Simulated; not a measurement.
# Na4Ag2As2, HSE06: a self-consistent calculation at fixed positions

Program: an electronic-structure code (development build), plane waves with its own PAW datasets. The cell is a known structure type with other elements put in, at an estimated volume. It was generated, and needn't be a real material.

## Input

Lengths are in Å, energies in eV and positions fractional. Keys for the starting density, mixing and convergence are left out.

```yaml
crystal:
  lattice:
    - [4.498154, 3.825754, 0.0]
    - [4.498154, -3.825754, 0.0]
    - [0.0, 0.0, -5.58929]
  atoms:
    - { symbol: Na, position: [0.6752, 0.9706, 0.75] }
    - { symbol: Na, position: [0.3248, 0.0294, 0.25] }
    - { symbol: Na, position: [0.9706, 0.6752, 0.25] }
    - { symbol: Na, position: [0.0294, 0.3248, 0.75] }
    - { symbol: Ag, position: [0.5, 0.5, 0.0] }
    - { symbol: Ag, position: [0.5, 0.5, 0.5] }
    - { symbol: As, position: [0.2127, 0.7873, 0.75] }
    - { symbol: As, position: [0.7873, 0.2127, 0.25] }
kpoints:
  mp_grid: { grid: [2, 2, 3], shift: [0, 0, 0] }
magnetization:
  spin_polarized: false
scf:
  occupations: { method: fermi_dirac, width: 0.0252 }
hamiltonian:
  pseudopotentials: { kind: paw }
  xc: hse06
basis:
  ecutwfc: 420
```

## Result

The hybrid ran on the mesh above. Its free energy and density were then corrected to a 3×3×3 mesh, by adding the change that a PBE run showed between the two meshes.

- Free energy: -30851.7824 eV per cell, -3856.4728 eV per atom (its zero depends on the PAW datasets)
- Valence electrons: 104
- k-points at the start of the run: 6
- Spin: not polarised

Electrons near each atom are the smooth valence density's integral over a sphere (radii in Å: Na 1.40, Ag 1.40, As 1.40). The spheres may overlap, only waves up to 11 Å⁻¹ are summed, and the values aren't ionic charges.

| Atom | Electrons |
|---|---|
| Na 1 | 8.23 |
| Na 2 | 8.23 |
| Na 3 | 8.23 |
| Na 4 | 8.23 |
| Ag 5 | 18.12 |
| Ag 6 | 18.12 |
| As 7 | 14.01 |
| As 8 | 14.01 |

Long-wave Fourier components of the smooth valence density, as the integral over the cell of the density times exp(-iG·r), in electrons:

| h k l | d, Å | Re | Im |
|---|---|---|---|
| 0 1 0 | 5.829 | -19.0 | 0.00 |
| 1 0 0 | 5.829 | -19.0 | 0.00 |
| 1 1 0 | 4.498 | 37.8 | 0.00 |
| 1 0 1 | 4.034 | 12.8 | 0.00 |
| 1 0 -1 | 4.034 | -12.8 | 0.00 |
| 0 1 1 | 4.034 | -12.8 | 0.00 |
| 0 1 -1 | 4.034 | 12.8 | 0.00 |
| 1 -1 0 | 3.826 | 0.18 | 0.00 |
| 1 -1 1 | 3.157 | -16.6 | 0.00 |
| 1 -1 -1 | 3.157 | 16.6 | 0.00 |
| 0 2 0 | 2.914 | 11.8 | 0.00 |
| 2 0 0 | 2.914 | 11.8 | 0.00 |
| 0 0 2 | 2.795 | -21.0 | 0.00 |
| 1 2 0 | 2.792 | -34.7 | 0.00 |

This state isn't known to be the ground state.
